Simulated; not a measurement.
# Ge2Zn2P4, r2SCAN with spin-orbit coupling: a self-consistent calculation at fixed positions

Program: an electronic-structure code (development build), plane waves with its own PAW datasets. The cell matches entry 2310649 of the Crystallography Open Database, at 0.982 times its volume per atom.

## Input

Lengths are in Å, energies in eV and positions fractional. Keys for the starting density, mixing and convergence are left out.

```yaml
crystal:
  lattice:
    - [0.0, 5.426399, 0.0]
    - [5.426399, 0.0, 0.0]
    - [2.713199, 2.713199, -5.346891]
  atoms:
    - { symbol: Ge, position: [0.5, 0.5, 0.0] }
    - { symbol: Ge, position: [0.25, 0.75, 0.5] }
    - { symbol: Zn, position: [0.0, 0.0, 0.0] }
    - { symbol: Zn, position: [0.75, 0.25, 0.5] }
    - { symbol: P, position: [0.375, 0.389, 0.75] }
    - { symbol: P, position: [0.611, 0.125, 0.25] }
    - { symbol: P, position: [0.875, 0.861, 0.75] }
    - { symbol: P, position: [0.139, 0.625, 0.25] }
kpoints:
  mp_grid: { grid: [4, 4, 4], shift: [0.0, 0.0, 0.5] }
magnetization:
  noncollinear: true
  spin_orbit: true
scf:
  occupations: { method: fermi_dirac }
hamiltonian:
  pseudopotentials: { kind: paw_fr }
  xc: r2scan
basis:
  ecutwfc: 500
```

## Result

- Free energy: -18285.1645 eV per cell, -2285.6456 eV per atom (its zero depends on the PAW datasets)
- Energy extrapolated to zero smearing: -18285.1645 eV per cell
- Valence electrons: 72
- k-points at the start of the run: 11
- Spin: spinor wavefunctions, with every site's spin moment under 0.01 μB

Electrons near each atom are the smooth valence density's integral over a sphere (radii in Å: Ge 1.40, Zn 1.40, P 1.39). The spheres may overlap, only waves up to 11 Å⁻¹ are summed, and the values aren't ionic charges.

| Atom | Electrons |
|---|---|
| Ge 1 | 13.34 |
| Ge 2 | 13.34 |
| Zn 3 | 11.51 |
| Zn 4 | 11.51 |
| P 5 | 4.72 |
| P 6 | 4.72 |
| P 7 | 4.72 |
| P 8 | 4.72 |

Long-wave Fourier components of the smooth valence density, as its integral over the cell times exp(-iG·r), in electrons:

| h k l | d, Å | Re | Im |
|---|---|---|---|
| 0 1 0 | 4.839 | -1.93 | 1.93 |
| 0 1 1 | 4.839 | -1.93 | -1.93 |
| 1 0 0 | 4.839 | -1.93 | -1.93 |
| 1 0 1 | 4.839 | -1.93 | 1.93 |
| 1 1 0 | 3.117 | 36.9 | 7.84 |
| 1 1 2 | 3.117 | 36.9 | -7.84 |
| 1 -1 1 | 3.117 | 36.9 | 7.84 |
| 1 -1 -1 | 3.117 | 36.9 | -7.84 |
| 0 1 2 | 2.979 | -0.91 | 0.91 |
| 0 1 -1 | 2.979 | -0.91 | -0.91 |
| 1 0 2 | 2.979 | -0.91 | -0.91 |
| 1 0 -1 | 2.979 | -0.91 | 0.91 |
| 0 2 1 | 2.713 | 28.6 | 0.00 |
| 2 0 1 | 2.713 | 28.6 | 0.00 |

This state isn't known to be the ground state.
